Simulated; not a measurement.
# I2Zn2O8H2, PBE: a self-consistent calculation at fixed positions

Program: an electronic-structure code (development build), plane waves with its own PAW datasets. The cell is a slab in vacuum. It was generated, and needn't be a real material.

## Input

Lengths are in Å, energies in eV and positions fractional. Keys for the starting density, mixing and convergence are left out.

```yaml
crystal:
  lattice:
    - [6.379301, 0.0, 0.0]
    - [0.020075, -6.126664, 0.0]
    - [0.0, 0.0, 15.117074]
  atoms:
    - { symbol: I, position: [0.649904, 0.600581, 0.199572] }
    - { symbol: I, position: [0.138253, 0.624385, 0.021585] }
    - { symbol: Zn, position: [0.897829, 0.123666, 0.099284] }
    - { symbol: Zn, position: [0.420804, 0.113996, 0.10076] }
    - { symbol: O, position: [0.646888, 0.310331, 0.181884] }
    - { symbol: O, position: [0.151446, 0.111704, 0.211576] }
    - { symbol: O, position: [0.423956, 0.581114, 0.266616] }
    - { symbol: O, position: [0.932706, 0.751776, 0.072733] }
    - { symbol: O, position: [0.434131, 0.474156, 0.133519] }
    - { symbol: O, position: [0.944149, 0.932853, 0.232736] }
    - { symbol: O, position: [0.150126, 0.210195, 0.031194] }
    - { symbol: O, position: [0.64897, 0.929703, 0.080013] }
    - { symbol: H, position: [0.142128, 0.612878, 0.263472] }
    - { symbol: H, position: [0.641478, 0.732653, 0.075792] }
kpoints:
  mp_grid: { grid: [3, 3, 1], shift: [0.5, 0.0, 0.0] }
magnetization:
  spin_polarized: false
scf:
  occupations: { method: fermi_dirac }
hamiltonian:
  pseudopotentials: { kind: paw }
  xc: pbe
basis:
  ecutwfc: 420
```

## Result

- Free energy: -26208.6523 eV per cell, -1872.0466 eV per atom (its zero depends on the PAW datasets)
- Energy extrapolated to zero smearing: -26208.5191 eV per cell
- Valence electrons: 108
- k-points at the start of the run: 5
- Spin: not polarised

Electrons near each atom are the smooth valence density's integral over a sphere (radii in Å: I 1.40, Zn 1.40, O 0.95, H 0.66). The spheres may overlap, only waves up to 11 Å⁻¹ are summed, and the values aren't ionic charges.

| Atom | Electrons |
|---|---|
| I 1 | 16.17 |
| I 2 | 15.53 |
| Zn 3 | 11.25 |
| Zn 4 | 11.34 |
| O 5 | 5.72 |
| O 6 | 5.29 |
| O 7 | 5.67 |
| O 8 | 5.81 |
| O 9 | 5.64 |
| O 10 | 5.28 |
| O 11 | 5.48 |
| O 12 | 5.69 |
| H 13 | 0.37 |
| H 14 | 0.66 |

Long-wave Fourier components of the smooth valence density, as its integral over the cell times exp(-iG·r), in electrons:

| h k l | d, Å | Re | Im |
|---|---|---|---|
| 0 0 1 | 15.117 | 65.4 | -67.2 |
| 0 0 2 | 7.559 | 0.20 | -58.9 |
| 1 0 0 | 6.379 | 0.28 | 0.86 |
| 0 1 0 | 6.127 | -3.28 | 3.29 |
| 1 0 1 | 5.877 | 16.8 | 4.73 |
| 1 0 -1 | 5.877 | -1.78 | -13.5 |
| 0 1 1 | 5.678 | 2.79 | 2.20 |
| 0 1 -1 | 5.678 | 2.04 | -2.85 |
| 0 0 3 | 5.039 | -11.5 | -18.1 |
| 1 0 2 | 4.875 | 26.7 | -10.6 |
| 1 0 -2 | 4.875 | 8.64 | -20.5 |
| 0 1 2 | 4.760 | -0.87 | -7.13 |
| 0 1 -2 | 4.760 | 13.9 | 6.92 |
| 1 1 0 | 4.426 | 8.49 | 6.82 |

This state isn't known to be the ground state.
